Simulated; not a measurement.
# Al3Y3Ge2Ni, ωPBEh: a self-consistent calculation at fixed positions

Program: an electronic-structure code (development build), plane waves with its own PAW datasets. The cell matches entry 9017346 of the Crystallography Open Database, at 1.033 times its volume per atom.

## Input

Lengths are in Å, energies in eV and positions fractional. Keys for the starting density, mixing and convergence are left out.

```yaml
crystal:
  lattice:
    - [7.024225, 0.0, 0.0]
    - [0.0, 7.024225, 0.0]
    - [0.0, 0.0, 4.20204]
  atoms:
    - { symbol: Al, position: [0.2268, 0.0, 0.5] }
    - { symbol: Al, position: [0.7732, 0.7732, 0.5] }
    - { symbol: Al, position: [0.0, 0.2268, 0.5] }
    - { symbol: "Y", position: [0.5963, 0.0, 0.0] }
    - { symbol: "Y", position: [0.4037, 0.4037, 0.0] }
    - { symbol: "Y", position: [0.0, 0.5963, 0.0] }
    - { symbol: Ge, position: [0.33333, 0.66667, 0.5] }
    - { symbol: Ge, position: [0.66667, 0.33333, 0.5] }
    - { symbol: Ni, position: [0.0, 0.0, 0.0] }
kpoints:
  mp_grid: { grid: [2, 2, 3], shift: [0, 0, 0] }
magnetization:
  spin_polarized: false
scf:
  occupations: { method: methfessel_paxton, width: 0.0665 }
hamiltonian:
  pseudopotentials: { kind: paw }
  xc: wpbeh
basis:
  ecutwfc: 420
```

## Result

The hybrid ran on the mesh above. Its free energy and density were then corrected to a 3×3×4 mesh, by adding the change that a PBE run showed between the two meshes.

- Free energy: -27595.4311 eV per cell, -3066.1590 eV per atom (its zero depends on the PAW datasets)
- Valence electrons: 88
- k-points at the start of the run: 6
- Spin: not polarised

Electrons near each atom are the smooth valence density's integral over a sphere (radii in Å: Al 1.40, Y 1.40, Ge 1.40, Ni 1.38). The spheres may overlap, only waves up to 11 Å⁻¹ are summed, and the values aren't ionic charges.

| Atom | Electrons |
|---|---|
| Al 1 | 2.19 |
| Al 2 | 1.99 |
| Al 3 | 2.19 |
| Y 4 | 8.83 |
| Y 5 | 8.90 |
| Y 6 | 8.83 |
| Ge 7 | 12.99 |
| Ge 8 | 12.99 |
| Ni 9 | 17.55 |

Long-wave Fourier components of the smooth valence density, as the integral over the cell of the density times exp(-iG·r), in electrons:

| h k l | d, Å | Re | Im |
|---|---|---|---|
| 0 1 0 | 7.024 | 1.04 | 0.05 |
| 1 0 0 | 7.024 | 1.04 | 0.05 |
| 1 1 0 | 4.967 | 29.0 | 13.8 |
| 1 -1 0 | 4.967 | 1.33 | 0.00 |
| 0 0 1 | 4.202 | 10.2 | 0.00 |
| 0 1 1 | 3.606 | 20.2 | 0.10 |
| 0 1 -1 | 3.606 | 20.2 | 0.10 |
| 1 0 1 | 3.606 | 20.2 | 0.10 |
| 1 0 -1 | 3.606 | 20.2 | 0.10 |
| 0 2 0 | 3.512 | 13.6 | -0.02 |
| 2 0 0 | 3.512 | 13.6 | -0.02 |
| 1 1 1 | 3.208 | -12.7 | 12.7 |
| 1 1 -1 | 3.208 | -12.7 | 12.7 |
| 1 -1 1 | 3.208 | 19.8 | 0.00 |

This state isn't known to be the ground state. Spin polarisation was switched off, and a magnetic state may lie much lower.
